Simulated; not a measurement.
# CsHgBr3, a composed functional: a self-consistent calculation at fixed positions

Program: an electronic-structure code (development build), plane waves with its own PAW datasets. The cell is a crystal's, with a point defect. It was generated, and needn't be a real material.

## Input

Lengths are in Å, energies in eV and positions fractional. Keys for the starting density, mixing and convergence are left out.

```yaml
crystal:
  lattice:
    - [5.434446, 0.00723, -0.003626]
    - [0.00723, 5.4287, 0.004613]
    - [-0.003626, 0.004613, 5.438598]
  atoms:
    - { symbol: Cs, position: [0.998672, 0.012647, 0.005166] }
    - { symbol: Hg, position: [0.493841, 0.466079, 0.465903] }
    - { symbol: Br, position: [0.973349, 0.521091, 0.479848] }
    - { symbol: Br, position: [0.507716, 0.043348, 0.477491] }
    - { symbol: Br, position: [0.474195, 0.457529, 0.940458] }
kpoints:
  mp_grid: { grid: [4, 4, 4], shift: [0.5, 0.0, 0.5] }
magnetization:
  spin_polarized: false
scf:
  occupations: { method: fermi_dirac }
  lower_state_search: "off"
hamiltonian:
  pseudopotentials: { kind: paw }
  xc: { exchange: rpw86, correlation: none }
basis:
  ecutwfc: 420
```

## Result

- Free energy: -27721.3445 eV per cell, -5544.2689 eV per atom (its zero depends on the PAW datasets)
- Energy extrapolated to zero smearing: -27721.3347 eV per cell
- Valence electrons: 50
- k-points at the start of the run: 32
- Spin: not polarised

Electrons near each atom are the smooth valence density's integral over a sphere (radii in Å: Cs 1.40, Hg 1.40, Br 1.40). The spheres may overlap, only waves up to 11 Å⁻¹ are summed, and the values aren't ionic charges.

| Atom | Electrons |
|---|---|
| Cs 1 | 6.65 |
| Hg 2 | 18.70 |
| Br 3 | 6.11 |
| Br 4 | 6.27 |
| Br 5 | 6.13 |

Long-wave Fourier components of the smooth valence density, as its integral over the cell times exp(-iG·r), in electrons:

| h k l | d, Å | Re | Im |
|---|---|---|---|
| 0 0 1 | 5.439 | -16.0 | -3.27 |
| 1 0 0 | 5.434 | -16.1 | -0.32 |
| 0 1 0 | 5.429 | -15.8 | -6.20 |
| 1 0 -1 | 3.847 | 14.7 | -2.46 |
| 1 1 0 | 3.846 | 14.3 | 6.20 |
| 0 1 1 | 3.845 | 14.4 | 3.64 |
| 1 0 1 | 3.842 | 15.2 | 0.66 |
| 0 1 -1 | 3.839 | 15.1 | 0.81 |
| 1 -1 0 | 3.836 | 14.9 | -4.71 |
| 1 1 1 | 3.140 | -0.01 | -3.95 |
| 1 1 -1 | 3.140 | -0.67 | -2.12 |
| 1 -1 -1 | 3.138 | 0.20 | 4.64 |
| 1 -1 1 | 3.131 | -0.95 | 2.89 |
| 0 0 2 | 2.719 | 18.9 | 7.46 |

This state isn't known to be the ground state.
